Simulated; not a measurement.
# Zn2Te2Mg2, PBE: a self-consistent calculation at fixed positions

Program: an electronic-structure code (development build), plane waves with its own PAW datasets. The cell is a known structure type with other elements put in, then strained and with its atoms displaced. It was generated, and needn't be a real material.

## Input

Lengths are in Å, energies in eV and positions fractional. Keys for the starting density, mixing and convergence are left out.

```yaml
crystal:
  lattice:
    - [2.046676, 3.59132, -0.070148]
    - [-2.101667, 3.623068, 0.037389]
    - [-0.215376, -0.03788, 8.434123]
  atoms:
    - { symbol: Zn, position: [0.287725, 0.342298, 0.265038] }
    - { symbol: Zn, position: [0.606223, 0.677152, 0.716854] }
    - { symbol: Te, position: [0.311561, 0.391059, 0.739143] }
    - { symbol: Te, position: [0.734678, 0.606452, 0.301323] }
    - { symbol: Mg, position: [0.016232, 0.976766, 0.001517] }
    - { symbol: Mg, position: [0.047299, 0.972823, 0.502179] }
kpoints:
  mp_grid: { grid: [5, 5, 2], shift: [0.5, 0.0, 0.0] }
magnetization:
  spin_polarized: false
scf:
  occupations: { method: gaussian, width: 0.0774 }
  lower_state_search: "off"
hamiltonian:
  pseudopotentials: { kind: paw }
  xc: pbe
basis:
  ecutwfc: 420
```

## Result

- Free energy: -24440.2345 eV per cell, -4073.3724 eV per atom (its zero depends on the PAW datasets)
- Energy extrapolated to zero smearing: -24440.2284 eV per cell
- Valence electrons: 76
- k-points at the start of the run: 26
- Spin: not polarised

Electrons near each atom are the smooth valence density's integral over a sphere (radii in Å: Zn 1.40, Te 1.40, Mg 1.40). The spheres may overlap, only waves up to 11 Å⁻¹ are summed, and the values aren't ionic charges.

| Atom | Electrons |
|---|---|
| Zn 1 | 12.03 |
| Zn 2 | 11.94 |
| Te 3 | 14.52 |
| Te 4 | 14.62 |
| Mg 5 | 8.77 |
| Mg 6 | 9.05 |

Long-wave Fourier components of the smooth valence density, as its integral over the cell times exp(-iG·r), in electrons:

| h k l | d, Å | Re | Im |
|---|---|---|---|
| 0 0 1 | 8.425 | -9.08 | 0.55 |
| 0 0 2 | 4.213 | -23.6 | 2.97 |
| 0 1 0 | 3.618 | -11.0 | 2.84 |
| 1 1 0 | 3.607 | -2.12 | -1.71 |
| 1 0 0 | 3.569 | 0.32 | -5.57 |
| 0 1 1 | 3.374 | 1.67 | -2.01 |
| 1 0 -1 | 3.346 | -2.70 | 6.20 |
| 1 1 -1 | 3.327 | 5.85 | -2.04 |
| 1 1 1 | 3.304 | 0.08 | 11.1 |
| 0 1 -1 | 3.277 | 7.15 | -3.44 |
| 1 0 1 | 3.230 | 7.39 | -9.04 |
| 0 0 3 | 2.808 | 16.1 | -2.37 |
| 0 1 2 | 2.801 | 33.7 | 0.38 |
| 1 0 -2 | 2.792 | 27.9 | -0.38 |

This state isn't known to be the ground state.
